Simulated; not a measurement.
# Zr4Au2, r2SCAN: a self-consistent calculation at fixed positions

Program: an electronic-structure code (development build), plane waves with its own PAW datasets. The cell is strained, with displaced atoms. It was generated, and needn't be a real material.

## Input

Lengths are in Å, energies in eV and positions fractional. Keys for the starting density, mixing and convergence are left out.

```yaml
crystal:
  lattice:
    - [-1.697933, 1.772405, 5.699797]
    - [3.219935, 0.070836, -0.07021]
    - [0.141672, 6.788373, 0.12602]
  atoms:
    - { symbol: Zr, position: [0.680807, 0.309692, 0.259267] }
    - { symbol: Zr, position: [0.67933, 0.332965, 0.785469] }
    - { symbol: Zr, position: [0.319293, 0.598271, 0.212037] }
    - { symbol: Zr, position: [0.303124, 0.60602, 0.674872] }
    - { symbol: Au, position: [0.987476, 0.964169, 0.999843] }
    - { symbol: Au, position: [0.964395, 0.018078, 0.516158] }
kpoints:
  mp_grid: { grid: [3, 6, 3], shift: [0.5, 0.5, 0.0] }
magnetization:
  spin_polarized: false
scf:
  occupations: { method: fermi_dirac }
  lower_state_search: "off"
hamiltonian:
  pseudopotentials: { kind: paw }
  xc: r2scan
basis:
  ecutwfc: 500
```

## Result

- Free energy: -43107.7191 eV per cell, -7184.6199 eV per atom (its zero depends on the PAW datasets)
- Energy extrapolated to zero smearing: -43107.6379 eV per cell
- Valence electrons: 86
- k-points at the start of the run: 27
- Spin: not polarised

Electrons near each atom are the smooth valence density's integral over a sphere (radii in Å: Zr 1.40, Au 1.40). The spheres may overlap, only waves up to 11 Å⁻¹ are summed, and the values aren't ionic charges.

| Atom | Electrons |
|---|---|
| Zr 1 | 10.23 |
| Zr 2 | 10.13 |
| Zr 3 | 10.13 |
| Zr 4 | 10.02 |
| Au 5 | 18.10 |
| Au 6 | 18.15 |

Long-wave Fourier components of the smooth valence density, as its integral over the cell times exp(-iG·r), in electrons:

| h k l | d, Å | Re | Im |
|---|---|---|---|
| 0 0 1 | 6.421 | -0.47 | 0.66 |
| 1 0 0 | 5.626 | 16.9 | 4.53 |
| 1 0 1 | 5.132 | -0.24 | 3.75 |
| 1 0 -1 | 3.683 | 0.64 | -1.58 |
| 1 0 2 | 3.282 | 23.4 | 0.40 |
| 0 0 2 | 3.211 | 3.15 | -7.14 |
| 1 -1 0 | 3.129 | 12.7 | 4.58 |
| 0 1 0 | 3.055 | 8.72 | -2.36 |
| 2 0 1 | 2.950 | 2.20 | -3.69 |
| 0 1 1 | 2.922 | 0.01 | 3.32 |
| 1 -1 1 | 2.854 | 1.38 | -5.99 |
| 2 0 0 | 2.813 | 6.29 | 5.73 |
| 1 -1 -1 | 2.773 | 0.01 | -8.12 |
| 0 1 -1 | 2.621 | 0.47 | 1.18 |

This state isn't known to be the ground state.
